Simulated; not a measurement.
# TlGd, r2SCAN: a self-consistent calculation at fixed positions

Program: an electronic-structure code (development build), plane waves with its own PAW datasets. The cell is a crystal's, with a point defect. It was generated, and needn't be a real material.

## Input

Lengths are in Å, energies in eV and positions fractional. Keys for the starting density, mixing and convergence are left out.

```yaml
crystal:
  lattice:
    - [3.926458, -0.023439, 0.041532]
    - [-0.023439, 3.80304, -0.011709]
    - [0.041532, -0.011709, 3.989135]
  atoms:
    - { symbol: Tl, position: [0.994379, 0.989665, 0.006146] }
    - { symbol: Gd, position: [0.515589, 0.524221, 0.508005] }
kpoints:
  mp_grid: { grid: [5, 5, 5], shift: [0.0, 0.5, 0.0] }
magnetization:
  spin_polarized: false
scf:
  occupations: { method: fermi_dirac }
  lower_state_search: standard
hamiltonian:
  pseudopotentials: { kind: paw }
  xc: r2scan
basis:
  ecutwfc: 500
```

## Result

- Free energy: -20798.0059 eV per cell, -10399.0029 eV per atom (its zero depends on the PAW datasets)
- Energy extrapolated to zero smearing: -20797.9423 eV per cell
- Valence electrons: 31
- k-points at the start of the run: 63
- Spin: not polarised

Electrons near each atom are the smooth valence density's integral over a sphere (radii in Å: Tl 1.40, Gd 1.40). The spheres may overlap, only waves up to 11 Å⁻¹ are summed, and the values aren't ionic charges.

| Atom | Electrons |
|---|---|
| Tl 1 | 11.39 |
| Gd 2 | 15.80 |

Long-wave Fourier components of the smooth valence density, as its integral over the cell times exp(-iG·r), in electrons:

| h k l | d, Å | Re | Im |
|---|---|---|---|
| 0 0 1 | 3.988 | -3.86 | 0.30 |
| 1 0 0 | 3.926 | -3.79 | 1.56 |
| 0 1 0 | 3.803 | -3.69 | 2.46 |
| 1 0 1 | 2.828 | 16.3 | -1.49 |
| 1 0 -1 | 2.769 | 16.1 | 0.00 |
| 0 1 -1 | 2.760 | 16.0 | -0.35 |
| 1 -1 0 | 2.748 | 16.0 | 0.34 |
| 0 1 1 | 2.744 | 15.7 | -1.80 |
| 1 1 0 | 2.715 | 15.4 | -1.78 |
| 1 -1 1 | 2.283 | -3.40 | -0.36 |
| 1 1 1 | 2.255 | -3.02 | 2.66 |
| 1 -1 -1 | 2.243 | -3.31 | -0.79 |
| 1 1 -1 | 2.234 | -3.23 | 2.20 |
| 0 0 2 | 1.994 | 10.4 | -0.96 |

This state isn't known to be the ground state.
